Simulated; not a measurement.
# Bi2Pd2, PBE0: a self-consistent calculation at fixed positions

Program: an electronic-structure code (development build), plane waves with its own PAW datasets. The cell is a known structure type with other elements put in, at an estimated volume. It was generated, and needn't be a real material.

## Input

Lengths are in Å, energies in eV and positions fractional. Keys for the starting density, mixing and convergence are left out.

```yaml
crystal:
  lattice:
    - [4.564152, 0.0, 0.0]
    - [0.0, 4.564152, 0.0]
    - [0.0, 0.0, 3.93252]
  atoms:
    - { symbol: Bi, position: [0.0, 0.0, 0.0] }
    - { symbol: Pd, position: [0.0, 0.5, 0.5] }
    - { symbol: Pd, position: [0.5, 0.0, 0.5] }
    - { symbol: Bi, position: [0.5, 0.5, 0.0] }
kpoints:
  mp_grid: { grid: [3, 3, 3], shift: [0, 0, 0] }
magnetization:
  spin_polarized: false
scf:
  occupations: { method: fermi_dirac, width: 0.015 }
hamiltonian:
  pseudopotentials: { kind: paw }
  xc: pbe0
basis:
  ecutwfc: 420
```

## Result

The hybrid ran on the mesh above. Its free energy and density were then corrected to a 4×4×5 mesh, by adding the change that a PBE run showed between the two meshes.

- Free energy: -38744.7810 eV per cell, -9686.1953 eV per atom (its zero depends on the PAW datasets)
- Valence electrons: 66
- k-points at the start of the run: 6
- Spin: not polarised

Electrons near each atom are the smooth valence density's integral over a sphere (radii in Å: Bi 1.40, Pd 1.40). The spheres may overlap, only waves up to 11 Å⁻¹ are summed, and the values aren't ionic charges.

| Atom | Electrons |
|---|---|
| Bi 1 | 12.82 |
| Pd 2 | 17.28 |
| Pd 3 | 17.28 |
| Bi 4 | 12.82 |

Long-wave Fourier components of the smooth valence density, as its integral over the cell times exp(-iG·r), in electrons:

| h k l | d, Å | Re | Im |
|---|---|---|---|
| 0 0 1 | 3.933 | -7.84 | 0.00 |
| 1 1 0 | 3.227 | -7.79 | 0.00 |
| 1 -1 0 | 3.227 | -7.79 | 0.00 |
| 1 1 1 | 2.495 | 32.3 | 0.00 |
| 1 1 -1 | 2.495 | 32.3 | 0.00 |
| 1 -1 1 | 2.495 | 32.3 | 0.00 |
| 1 -1 -1 | 2.495 | 32.3 | 0.00 |
| 0 2 0 | 2.282 | 28.8 | 0.00 |
| 2 0 0 | 2.282 | 28.8 | 0.00 |
| 0 2 1 | 1.974 | -5.99 | 0.00 |
| 0 2 -1 | 1.974 | -5.99 | 0.00 |
| 2 0 1 | 1.974 | -5.99 | 0.00 |
| 2 0 -1 | 1.974 | -5.99 | 0.00 |
| 0 0 2 | 1.966 | 23.0 | 0.00 |

This state isn't known to be the ground state.
